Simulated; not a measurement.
# Sn4Zn2Na12, PBE: a self-consistent calculation at fixed positions

Program: an electronic-structure code (development build), plane waves with its own PAW datasets. The cell is strained, with displaced atoms. It was generated, and needn't be a real material.

## Input

Lengths are in Å, energies in eV and positions fractional. Keys for the starting density, mixing and convergence are left out.

```yaml
crystal:
  lattice:
    - [5.117522, 8.571996, 0.311796]
    - [4.759301, -2.63749, -0.053695]
    - [-3.748801, -3.232423, -9.244546]
  atoms:
    - { symbol: Sn, position: [0.947383, 0.123077, 0.746001] }
    - { symbol: Sn, position: [0.450023, 0.551357, 0.749515] }
    - { symbol: Sn, position: [0.538722, 0.429236, 0.236274] }
    - { symbol: Sn, position: [0.014186, 0.890067, 0.242653] }
    - { symbol: Zn, position: [0.992772, 0.984256, 0.994344] }
    - { symbol: Zn, position: [0.491646, 0.492469, 0.97691] }
    - { symbol: Na, position: [0.099221, 0.588226, 0.757135] }
    - { symbol: Na, position: [0.613264, 0.032506, 0.761454] }
    - { symbol: Na, position: [0.377774, 0.921561, 0.277811] }
    - { symbol: Na, position: [0.886197, 0.390174, 0.243874] }
    - { symbol: Na, position: [0.181835, 0.492317, 0.083807] }
    - { symbol: Na, position: [0.664537, 0.953706, 0.059951] }
    - { symbol: Na, position: [0.326788, 0.050437, 0.939482] }
    - { symbol: Na, position: [0.805359, 0.46305, 0.916612] }
    - { symbol: Na, position: [0.794273, 0.981219, 0.41173] }
    - { symbol: Na, position: [0.289576, 0.396127, 0.406151] }
    - { symbol: Na, position: [0.71355, 0.488787, 0.552895] }
    - { symbol: Na, position: [0.198479, 0.004539, 0.600187] }
kpoints:
  mp_grid: { grid: [2, 4, 2], shift: [0.5, 0.5, 0.0] }
magnetization:
  spin_polarized: false
scf:
  occupations: { method: fermi_dirac }
  lower_state_search: "off"
hamiltonian:
  pseudopotentials: { kind: paw }
  xc: pbe
basis:
  ecutwfc: 420
```

## Result

- Free energy: -48573.6410 eV per cell, -2698.5356 eV per atom (its zero depends on the PAW datasets)
- Energy extrapolated to zero smearing: -48573.6173 eV per cell
- Valence electrons: 188
- k-points at the start of the run: 8
- Spin: not polarised

Electrons near each atom are the smooth valence density's integral over a sphere (radii in Å: Sn 1.40, Zn 1.40, Na 1.40). The spheres may overlap, only waves up to 11 Å⁻¹ are summed, and the values aren't ionic charges.

| Atom | Electrons |
|---|---|
| Sn 1 | 12.30 |
| Sn 2 | 12.39 |
| Sn 3 | 12.30 |
| Sn 4 | 12.28 |
| Zn 5 | 11.14 |
| Zn 6 | 11.41 |
| Na 7 | 8.30 |
| Na 8 | 8.28 |
| Na 9 | 8.26 |
| Na 10 | 8.32 |
| Na 11 | 8.31 |
| Na 12 | 8.31 |
| Na 13 | 8.29 |
| Na 14 | 8.32 |
| Na 15 | 8.26 |
| Na 16 | 8.24 |
| Na 17 | 8.27 |
| Na 18 | 8.23 |

Long-wave Fourier components of the smooth valence density, as its integral over the cell times exp(-iG·r), in electrons:

| h k l | d, Å | Re | Im |
|---|---|---|---|
| 0 0 1 | 9.110 | 25.4 | 0.79 |
| 1 0 0 | 8.778 | 0.18 | 2.57 |
| 1 0 -1 | 8.732 | -2.64 | 0.95 |
| 0 1 0 | 5.370 | -1.36 | -7.29 |
| 1 0 1 | 5.203 | -1.75 | -0.71 |
| 1 0 -2 | 5.174 | -1.33 | 7.70 |
| 2 0 -1 | 4.992 | 20.7 | -3.11 |
| 0 1 -1 | 4.985 | -5.10 | 2.20 |
| 1 1 -1 | 4.803 | -6.71 | 1.12 |
| 1 -1 0 | 4.682 | 23.9 | 0.81 |
| 0 0 2 | 4.555 | -20.5 | 5.83 |
| 1 1 0 | 4.486 | 36.1 | 3.30 |
| 2 0 0 | 4.389 | 17.3 | 6.68 |
| 1 -1 -1 | 4.375 | 12.9 | 5.74 |

This state isn't known to be the ground state.
